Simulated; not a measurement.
# Na4TlP2, PBE: a self-consistent calculation at fixed positions

Program: an electronic-structure code (development build), plane waves with its own PAW datasets. The cell is a known structure type with other elements put in, at an estimated volume, with no exact symmetry. It was generated, and needn't be a real material.

## Input

Lengths are in Å, energies in eV and positions fractional. Keys for the starting density, mixing and convergence are left out.

```yaml
crystal:
  lattice:
    - [5.01255562, -0.00075412, -0.00085927]
    - [-2.50693027, 4.34239257, 8.212e-05]
    - [-0.00101951, -2.89535368, 8.49354434]
  atoms:
    - { symbol: Na, position: [0.220286, 0.450113, 0.619733] }
    - { symbol: Na, position: [0.769003, 0.629613, 0.40763] }
    - { symbol: Tl, position: [0.948585, 0.004469, 0.987057] }
    - { symbol: P, position: [0.116777, 0.244431, 0.296732] }
    - { symbol: P, position: [0.879384, 0.816012, 0.753601] }
    - { symbol: Na, position: [0.359647, 0.79918, 0.232008] }
    - { symbol: Na, position: [0.567659, 0.095526, 0.788742] }
kpoints:
  mp_grid: { grid: [4, 5, 2], shift: [0.0, 0.5, 0.5] }
magnetization:
  spin_polarized: false
scf:
  occupations: { method: fermi_dirac, width: 0.0227 }
  lower_state_search: "off"
hamiltonian:
  pseudopotentials: { kind: paw }
  xc: pbe
basis:
  ecutwfc: 420
```

## Result

- Free energy: -18899.8511 eV per cell, -2699.9787 eV per atom (its zero depends on the PAW datasets)
- Energy extrapolated to zero smearing: -18899.8487 eV per cell
- Valence electrons: 59
- k-points at the start of the run: 20
- Spin: not polarised

Electrons near each atom are the smooth valence density's integral over a sphere (radii in Å: Na 1.40, Tl 1.40, P 1.39). The spheres may overlap, only waves up to 11 Å⁻¹ are summed, and the values aren't ionic charges.

| Atom | Electrons |
|---|---|
| Na 1 | 8.30 |
| Na 2 | 8.28 |
| Tl 3 | 11.74 |
| P 4 | 4.34 |
| P 5 | 5.12 |
| Na 6 | 8.31 |
| Na 7 | 8.38 |

Long-wave Fourier components of the smooth valence density, as its integral over the cell times exp(-iG·r), in electrons:

| h k l | d, Å | Re | Im |
|---|---|---|---|
| 0 0 1 | 8.493 | 0.25 | 1.99 |
| 0 1 -1 | 4.280 | 10.6 | -5.98 |
| 1 -1 0 | 4.280 | 5.24 | 7.38 |
| 1 0 0 | 4.279 | 4.12 | 0.39 |
| 0 0 2 | 4.247 | -7.26 | 4.65 |
| 0 1 0 | 4.110 | 6.56 | 5.44 |
| 1 -1 1 | 4.109 | -0.46 | 1.13 |
| 1 0 -1 | 4.109 | 7.93 | 3.40 |
| 0 1 -2 | 3.588 | -0.55 | -7.55 |
| 1 -1 -1 | 3.588 | 1.77 | 2.44 |
| 1 0 1 | 3.586 | 0.15 | 1.75 |
| 1 0 -2 | 3.305 | 29.5 | 7.33 |
| 0 1 1 | 3.305 | 28.2 | 0.67 |
| 1 -1 2 | 3.305 | 29.2 | 2.57 |

This state isn't known to be the ground state.
